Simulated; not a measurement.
# Pt4Hf4Sn4, a composed functional: a self-consistent calculation at fixed positions

Program: an electronic-structure code (development build), plane waves with its own PAW datasets. The cell is a known structure type with other elements put in, at an estimated volume. It was generated, and needn't be a real material.

## Input

Lengths are in Å, energies in eV and positions fractional. Keys for the starting density, mixing and convergence are left out.

```yaml
crystal:
  lattice:
    - [7.053589, 0.0, 0.0]
    - [0.0, 4.211326, 0.0]
    - [0.0, 0.0, 8.120086]
  atoms:
    - { symbol: Pt, position: [0.14473, 0.25, 0.06331] }
    - { symbol: Pt, position: [0.35527, 0.75, 0.56331] }
    - { symbol: Pt, position: [0.64473, 0.25, 0.43669] }
    - { symbol: Pt, position: [0.85527, 0.75, 0.93669] }
    - { symbol: Hf, position: [0.02709, 0.25, 0.68275] }
    - { symbol: Hf, position: [0.47291, 0.75, 0.18275] }
    - { symbol: Hf, position: [0.52709, 0.25, 0.81725] }
    - { symbol: Hf, position: [0.97291, 0.75, 0.31725] }
    - { symbol: Sn, position: [0.25502, 0.25, 0.3786] }
    - { symbol: Sn, position: [0.24498, 0.75, 0.8786] }
    - { symbol: Sn, position: [0.75502, 0.25, 0.1214] }
    - { symbol: Sn, position: [0.74498, 0.75, 0.6214] }
kpoints:
  mp_grid: { grid: [3, 4, 3], shift: [0.0, 0.5, 0.0] }
magnetization:
  spin_polarized: false
scf:
  occupations: { method: fermi_dirac, width: 0.1474 }
  lower_state_search: "off"
hamiltonian:
  pseudopotentials: { kind: paw }
  xc:
    exchange: { pbe: { weight: 1.0, kappa: 0.54, mu: 0.2075 } }
    correlation: { pbe: { weight: 1.0, beta: 0.0705 } }
basis:
  ecutwfc: 420
```

## Result

- Free energy: -136760.5448 eV per cell, -11396.7121 eV per atom (its zero depends on the PAW datasets)
- Energy extrapolated to zero smearing: -136760.3962 eV per cell
- Valence electrons: 232
- k-points at the start of the run: 8
- Spin: not polarised

Electrons near each atom are the smooth valence density's integral over a sphere (radii in Å: Pt 1.40, Hf 1.40, Sn 1.40). The spheres may overlap, only waves up to 11 Å⁻¹ are summed, and the values aren't ionic charges.

| Atom | Electrons |
|---|---|
| Pt 1 | 17.02 |
| Pt 2 | 17.02 |
| Pt 3 | 17.02 |
| Pt 4 | 17.02 |
| Hf 5 | 23.80 |
| Hf 6 | 23.80 |
| Hf 7 | 23.80 |
| Hf 8 | 23.80 |
| Sn 9 | 12.60 |
| Sn 10 | 12.60 |
| Sn 11 | 12.60 |
| Sn 12 | 12.60 |

Long-wave Fourier components of the smooth valence density, as the integral over the cell of the density times exp(-iG·r), in electrons:

| h k l | d, Å | Re | Im |
|---|---|---|---|
| 1 0 1 | 5.325 | -0.81 | 0.00 |
| 1 0 -1 | 5.325 | -0.81 | 0.00 |
| 0 0 2 | 4.060 | -14.3 | 0.00 |
| 0 1 1 | 3.739 | 24.9 | 0.00 |
| 0 1 -1 | 3.739 | -24.9 | 0.00 |
| 2 0 0 | 3.527 | 22.7 | 0.00 |
| 1 0 2 | 3.519 | -0.64 | 0.00 |
| 1 0 -2 | 3.519 | 0.64 | 0.00 |
| 1 1 1 | 3.303 | -3.75 | 0.00 |
| 1 1 -1 | 3.303 | -3.75 | 0.00 |
| 1 -1 1 | 3.303 | 3.75 | 0.00 |
| 1 -1 -1 | 3.303 | 3.75 | 0.00 |
| 2 0 1 | 3.235 | 6.12 | 0.00 |
| 2 0 -1 | 3.235 | -6.12 | 0.00 |

This state isn't known to be the ground state.
